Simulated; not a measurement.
# MnO3La, r2SCAN: a self-consistent calculation at fixed positions

Program: an electronic-structure code (development build), plane waves with its own PAW datasets. The cell is a known structure type with other elements put in, at an estimated volume. It was generated, and needn't be a real material.

## Input

Lengths are in Å, energies in eV and positions fractional. Keys for the starting density, mixing and convergence are left out.

```yaml
crystal:
  lattice:
    - [4.03620215, 0.0, 0.0]
    - [0.0, 4.03620215, 0.0]
    - [0.0, 0.0, 4.03620215]
  atoms:
    - { symbol: Mn, position: [0.0, 0.0, 0.0], spin: 4.0 }
    - { symbol: O, position: [0.5, 0.0, 0.0] }
    - { symbol: O, position: [0.0, 0.5, 0.0] }
    - { symbol: O, position: [0.0, 0.0, 0.5] }
    - { symbol: La, position: [0.5, 0.5, 0.5] }
kpoints:
  mp_grid: { grid: [5, 5, 5], shift: [0.5, 0.5, 0.5] }
magnetization:
  spin_polarized: true
scf:
  occupations: { method: fermi_dirac, width: 0.0274 }
hamiltonian:
  pseudopotentials: { kind: paw }
  xc: r2scan
basis:
  ecutwfc: 500
```

## Result

- Free energy: -11881.1367 eV per cell, -2376.2273 eV per atom (its zero depends on the PAW datasets)
- Energy extrapolated to zero smearing: -11881.1354 eV per cell
- Valence electrons: 44
- k-points at the start of the run: 10
- Spin: collinear
- Total spin moment of the cell: about 4.0 μB

Electrons near each atom are the smooth valence density's integral over a sphere (radii in Å: Mn 1.40, O 0.95, La 1.40). The spheres may overlap, only waves up to 11 Å⁻¹ are summed, and the values aren't ionic charges. The spin moments are the program's own, from other spheres that don't overlap.

| Atom | Electrons | Spin moment, μB |
|---|---|---|
| Mn 1 | 14.87 | 3.46 |
| O 2 | 5.69 | 0.02 |
| O 3 | 5.69 | 0.02 |
| O 4 | 5.69 | 0.02 |
| La 5 | 7.95 | 0.01 |

Long-wave Fourier components of the smooth valence density, as its integral over the cell times exp(-iG·r), in electrons:

| h k l | d, Å | Re | Im |
|---|---|---|---|
| 0 0 1 | 4.036 | 11.2 | 0.00 |
| 0 1 0 | 4.036 | 11.2 | 0.00 |
| 1 0 0 | 4.036 | 11.2 | 0.00 |
| 0 1 1 | 2.854 | 9.15 | 0.00 |
| 0 1 -1 | 2.854 | 9.15 | 0.00 |
| 1 0 1 | 2.854 | 9.15 | 0.00 |
| 1 0 -1 | 2.854 | 9.15 | 0.00 |
| 1 1 0 | 2.854 | 9.15 | 0.00 |
| 1 -1 0 | 2.854 | 9.15 | 0.00 |
| 1 1 1 | 2.330 | -4.72 | 0.00 |
| 1 1 -1 | 2.330 | -4.72 | 0.00 |
| 1 -1 1 | 2.330 | -4.72 | 0.00 |
| 1 -1 -1 | 2.330 | -4.72 | 0.00 |
| 0 0 2 | 2.018 | 18.2 | 0.00 |

This state isn't known to be the ground state.
